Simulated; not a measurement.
# Ga4Ag4, a composed functional: a self-consistent calculation at fixed positions

Program: an electronic-structure code (development build), plane waves with its own PAW datasets. The cell is strained, with displaced atoms. It was generated, and needn't be a real material.

## Input

Lengths are in Å, energies in eV and positions fractional. Keys for the starting density, mixing and convergence are left out.

```yaml
crystal:
  lattice:
    - [6.099628, -0.144331, -0.288847]
    - [-0.144331, 6.519154, -0.031931]
    - [-0.144423, -0.015965, 3.291718]
  atoms:
    - { symbol: Ga, position: [0.249904, 0.252961, 0.496622] }
    - { symbol: Ga, position: [0.249101, 0.74009, 0.486114] }
    - { symbol: Ga, position: [0.748422, 0.24344, 0.497295] }
    - { symbol: Ga, position: [0.750096, 0.745203, 0.512053] }
    - { symbol: Ag, position: [0.994588, 0.997147, 0.003856] }
    - { symbol: Ag, position: [5.9e-05, 0.501268, 0.020809] }
    - { symbol: Ag, position: [0.495765, 0.000176, 0.005532] }
    - { symbol: Ag, position: [0.507813, 0.503385, 0.007449] }
kpoints:
  mp_grid: { grid: [3, 3, 6], shift: [0.0, 0.5, 0.5] }
magnetization:
  spin_polarized: false
scf:
  occupations: { method: fermi_dirac }
  lower_state_search: "off"
hamiltonian:
  pseudopotentials: { kind: paw }
  xc: { exchange: r2scan, correlation: pbe }
basis:
  ecutwfc: 500
```

## Result

- Free energy: -45571.7562 eV per cell, -5696.4695 eV per atom (its zero depends on the PAW datasets)
- Energy extrapolated to zero smearing: -45571.7205 eV per cell
- Valence electrons: 128
- k-points at the start of the run: 27
- Spin: not polarised

Electrons near each atom are the smooth valence density's integral over a sphere (radii in Å: Ga 1.40, Ag 1.40). The spheres may overlap, only waves up to 11 Å⁻¹ are summed, and the values aren't ionic charges.

| Atom | Electrons |
|---|---|
| Ga 1 | 12.03 |
| Ga 2 | 12.06 |
| Ga 3 | 12.05 |
| Ga 4 | 12.07 |
| Ag 5 | 18.19 |
| Ag 6 | 18.22 |
| Ag 7 | 18.18 |
| Ag 8 | 18.22 |

Long-wave Fourier components of the smooth valence density, as its integral over the cell times exp(-iG·r), in electrons:

| h k l | d, Å | Re | Im |
|---|---|---|---|
| 0 1 0 | 6.513 | -0.82 | 0.78 |
| 1 0 0 | 6.076 | -0.02 | 0.95 |
| 1 -1 0 | 4.550 | 0.01 | 0.09 |
| 1 1 0 | 4.344 | -0.09 | 0.60 |
| 0 0 1 | 3.281 | 15.6 | -3.65 |
| 0 2 0 | 3.257 | 15.7 | -2.52 |
| 2 0 0 | 3.038 | 14.3 | -0.01 |
| 1 0 -1 | 3.004 | 1.44 | 1.63 |
| 0 1 -1 | 2.946 | 0.95 | -0.87 |
| 1 -2 0 | 2.928 | -0.47 | -0.14 |
| 0 1 1 | 2.915 | 0.52 | 2.14 |
| 1 2 0 | 2.817 | 0.54 | 1.43 |
| 2 -1 0 | 2.804 | 0.71 | 2.09 |
| 1 0 1 | 2.783 | -1.48 | -0.22 |

This state isn't known to be the ground state.
